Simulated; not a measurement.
# FeCr, PBEsol: a self-consistent calculation at fixed positions

Program: an electronic-structure code (development build), plane waves with its own PAW datasets. The cell is a known structure type with other elements put in, at an estimated volume. It was generated, and needn't be a real material.

## Input

Lengths are in Å, energies in eV and positions fractional. Keys for the starting density, mixing and convergence are left out.

```yaml
crystal:
  lattice:
    - [3.61763626, 1.80881813, 1.80881813]
    - [1.80881813, 3.61763626, 1.80881813]
    - [1.80881813, 1.80881813, 3.61763626]
  atoms:
    - { symbol: Fe, position: [0.0, 0.0, 0.0], spin: 3.3, spin_axis: [0.0, 0.0, 1.0] }
    - { symbol: Cr, position: [0.5, 0.5, 0.5], spin: 2.47, spin_axis: [0.86603, 0.0, -0.5] }
kpoints:
  mp_grid: { grid: [8, 8, 8], shift: [0.5, 0.5, 0.5] }
magnetization:
  noncollinear: true
  spin_orbit: false
scf:
  occupations: { method: fermi_dirac, width: 0.0601 }
hamiltonian:
  pseudopotentials: { kind: paw }
  xc: pbesol
basis:
  ecutwfc: 420
```

## Result

The moments were held by a constraint that the input above leaves out: spin_locking {"lock_directions": true}.

- Free energy: -7797.5699 eV per cell, -3898.7849 eV per atom (its zero depends on the PAW datasets)
- Energy extrapolated to zero smearing: -7797.5537 eV per cell
- Valence electrons: 30
- k-points at the start of the run: 60
- Spin: spinor wavefunctions
- Total spin moment of the cell: about (0.2, 0.0, 0.9) μB

Electrons near each atom are the smooth valence density's integral over a sphere (radii in Å: Fe 1.40, Cr 1.40). The spheres may overlap, only waves up to 11 Å⁻¹ are summed, and the values aren't ionic charges. The spin moments are the program's own, under a smooth weight round each atom that overlaps its neighbours', so an atom can show some of a neighbour's spin and they needn't add up to the total.

| Atom | Electrons | Spin moment (x, y, z), μB |
|---|---|---|
| Fe 1 | 16.05 | 0.00, 0.00, 1.01 |
| Cr 2 | 13.82 | 0.15, 0.00, -0.09 |

Long-wave Fourier components of the smooth valence density, as its integral over the cell times exp(-iG·r), in electrons:

| h k l | d, Å | Re | Im |
|---|---|---|---|
| 1 1 1 | 4.177 | 2.09 | 0.00 |
| 0 0 1 | 2.182 | 1.90 | 0.00 |
| 0 1 0 | 2.182 | 1.90 | 0.00 |
| 1 0 0 | 2.182 | 1.90 | 0.00 |
| 0 1 1 | 2.089 | 15.5 | 0.00 |
| 1 0 1 | 2.089 | 15.5 | 0.00 |
| 1 1 0 | 2.089 | 15.5 | 0.00 |
| 2 2 2 | 2.089 | 15.5 | 0.00 |
| 1 1 2 | 1.809 | 13.3 | 0.00 |
| 1 2 1 | 1.809 | 13.3 | 0.00 |
| 2 1 1 | 1.809 | 13.3 | 0.00 |
| 1 2 2 | 1.660 | 1.56 | 0.00 |
| 2 1 2 | 1.660 | 1.56 | 0.00 |
| 2 2 1 | 1.660 | 1.56 | 0.00 |
